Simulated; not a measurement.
# Ag8S4, a composed functional: a self-consistent calculation at fixed positions

Program: an electronic-structure code (development build), plane waves with its own PAW datasets. The cell matches entry 1509710 of the Crystallography Open Database, at 1.023 times its volume per atom.

## Input

Lengths are in Å, energies in eV and positions fractional. Keys for the starting density, mixing and convergence are left out.

```yaml
crystal:
  lattice:
    - [4.26266771, 0.0, 0.0]
    - [0.0, 6.98186887, 0.0]
    - [-6.10204257, 0.0, 7.40764198]
  atoms:
    - { symbol: Ag, position: [0.0712, 0.0169, 0.3075] }
    - { symbol: Ag, position: [0.9288, 0.5169, 0.1925] }
    - { symbol: Ag, position: [0.9288, 0.9831, 0.6925] }
    - { symbol: Ag, position: [0.0712, 0.4831, 0.8075] }
    - { symbol: Ag, position: [0.7259, 0.3213, 0.4362] }
    - { symbol: Ag, position: [0.2741, 0.8213, 0.0638] }
    - { symbol: Ag, position: [0.2741, 0.6787, 0.5638] }
    - { symbol: Ag, position: [0.7259, 0.1787, 0.9362] }
    - { symbol: S, position: [0.5, 0.2383, 0.1306] }
    - { symbol: S, position: [0.5, 0.7383, 0.3694] }
    - { symbol: S, position: [0.5, 0.7617, 0.8694] }
    - { symbol: S, position: [0.5, 0.2617, 0.6306] }
kpoints:
  mp_grid: { grid: [6, 3, 3], shift: [0.0, 0.0, 0.0] }
magnetization:
  spin_polarized: false
scf:
  occupations: { method: fermi_dirac }
  lower_state_search: "off"
hamiltonian:
  pseudopotentials: { kind: paw }
  xc: { exchange: { rpbe: 0.1, pbe: 0.9 }, correlation: pbesol }
basis:
  ecutwfc: 420
```

## Result

- Free energy: -64422.6062 eV per cell, -5368.5505 eV per atom (its zero depends on the PAW datasets)
- Energy extrapolated to zero smearing: -64422.6026 eV per cell
- Valence electrons: 176
- k-points at the start of the run: 20
- Spin: not polarised

Electrons near each atom are the smooth valence density's integral over a sphere (radii in Å: Ag 1.40, S 1.32). The spheres may overlap, only waves up to 11 Å⁻¹ are summed, and the values aren't ionic charges.

| Atom | Electrons |
|---|---|
| Ag 1 | 18.07 |
| Ag 2 | 18.07 |
| Ag 3 | 18.07 |
| Ag 4 | 18.07 |
| Ag 5 | 18.05 |
| Ag 6 | 18.05 |
| Ag 7 | 18.05 |
| Ag 8 | 18.05 |
| S 9 | 5.41 |
| S 10 | 5.41 |
| S 11 | 5.41 |
| S 12 | 5.41 |

Long-wave Fourier components of the smooth valence density, as its integral over the cell times exp(-iG·r), in electrons:

| h k l | d, Å | Re | Im |
|---|---|---|---|
| 0 1 1 | 5.081 | 4.00 | 0.00 |
| 0 1 -1 | 5.081 | 4.00 | 0.00 |
| 1 0 -2 | 4.051 | -20.3 | 0.00 |
| 0 0 2 | 3.704 | -4.17 | 0.00 |
| 1 1 -1 | 3.559 | 10.1 | 0.00 |
| 1 -1 -1 | 3.559 | 10.1 | 0.00 |
| 1 1 -2 | 3.504 | 25.3 | 0.00 |
| 1 -1 -2 | 3.504 | -25.3 | 0.00 |
| 0 2 0 | 3.491 | 6.67 | 0.00 |
| 1 0 0 | 3.290 | 28.2 | 0.00 |
| 0 1 2 | 3.272 | 26.5 | 0.00 |
| 0 1 -2 | 3.272 | -26.5 | 0.00 |
| 0 2 1 | 3.158 | 4.45 | 0.00 |
| 0 2 -1 | 3.158 | -4.45 | 0.00 |

This state isn't known to be the ground state.
